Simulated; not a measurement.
# O5Zn2Si2, a composed functional: a self-consistent calculation at fixed positions

Program: an electronic-structure code (development build), plane waves with its own PAW datasets. The cell is a crystal's, with a point defect. It was generated, and needn't be a real material.

## Input

Lengths are in Å, energies in eV and positions fractional. Keys for the starting density, mixing and convergence are left out.

```yaml
crystal:
  lattice:
    - [2.314583, 4.010607, -0.001748]
    - [-2.311556, 4.008859, -0.002674]
    - [-0.000134, -2.67557, 4.378598]
  atoms:
    - { symbol: O, position: [0.577635, 0.93198, 0.727045] }
    - { symbol: O, position: [0.991626, 0.204031, 0.754131] }
    - { symbol: O, position: [0.447851, 0.038505, 0.274695] }
    - { symbol: O, position: [0.789409, 0.452495, 0.272837] }
    - { symbol: O, position: [0.054832, 0.809248, 0.275537] }
    - { symbol: Zn, position: [0.364489, 0.343347, 0.062147] }
    - { symbol: Zn, position: [0.652061, 0.633427, 0.934846] }
    - { symbol: Si, position: [0.165238, 0.168777, 0.491834] }
    - { symbol: Si, position: [0.845648, 0.844252, 0.530295] }
kpoints:
  mp_grid: { grid: [5, 5, 4], shift: [0.5, 0.0, 0.5] }
magnetization:
  spin_polarized: false
scf:
  occupations: { method: fermi_dirac }
  lower_state_search: "off"
hamiltonian:
  pseudopotentials: { kind: paw }
  xc: { exchange: r2scan, correlation: pbesol }
basis:
  ecutwfc: 500
```

## Result

- Free energy: -10797.3051 eV per cell, -1199.7006 eV per atom (its zero depends on the PAW datasets)
- Energy extrapolated to zero smearing: -10797.3051 eV per cell
- Valence electrons: 62
- k-points at the start of the run: 50
- Spin: not polarised

Electrons near each atom are the smooth valence density's integral over a sphere (radii in Å: O 0.95, Zn 1.40, Si 1.40). The spheres may overlap, only waves up to 11 Å⁻¹ are summed, and the values aren't ionic charges.

| Atom | Electrons |
|---|---|
| O 1 | 6.01 |
| O 2 | 6.01 |
| O 3 | 6.00 |
| O 4 | 6.00 |
| O 5 | 5.99 |
| Zn 6 | 12.19 |
| Zn 7 | 12.05 |
| Si 8 | 5.98 |
| Si 9 | 5.93 |

Long-wave Fourier components of the smooth valence density, as its integral over the cell times exp(-iG·r), in electrons:

| h k l | d, Å | Re | Im |
|---|---|---|---|
| 0 0 1 | 4.377 | 11.1 | -4.60 |
| 1 1 -1 | 3.836 | -11.2 | 1.71 |
| 1 0 0 | 3.834 | -8.06 | 4.54 |
| 0 1 0 | 3.831 | -2.01 | -1.56 |
| 1 0 -1 | 3.422 | -4.46 | 0.35 |
| 0 1 -1 | 3.421 | -11.0 | -4.85 |
| 1 1 0 | 3.420 | -10.0 | -5.66 |
| 1 1 -2 | 2.542 | -10.9 | 3.74 |
| 1 0 1 | 2.539 | -14.3 | -0.14 |
| 0 1 1 | 2.538 | -10.9 | 1.37 |
| 2 1 -1 | 2.315 | 5.24 | 4.60 |
| 1 2 -1 | 2.314 | 5.60 | 0.17 |
| 1 -1 0 | 2.313 | 8.58 | -4.00 |
| 0 1 -2 | 2.197 | -3.20 | 1.05 |

This state isn't known to be the ground state.
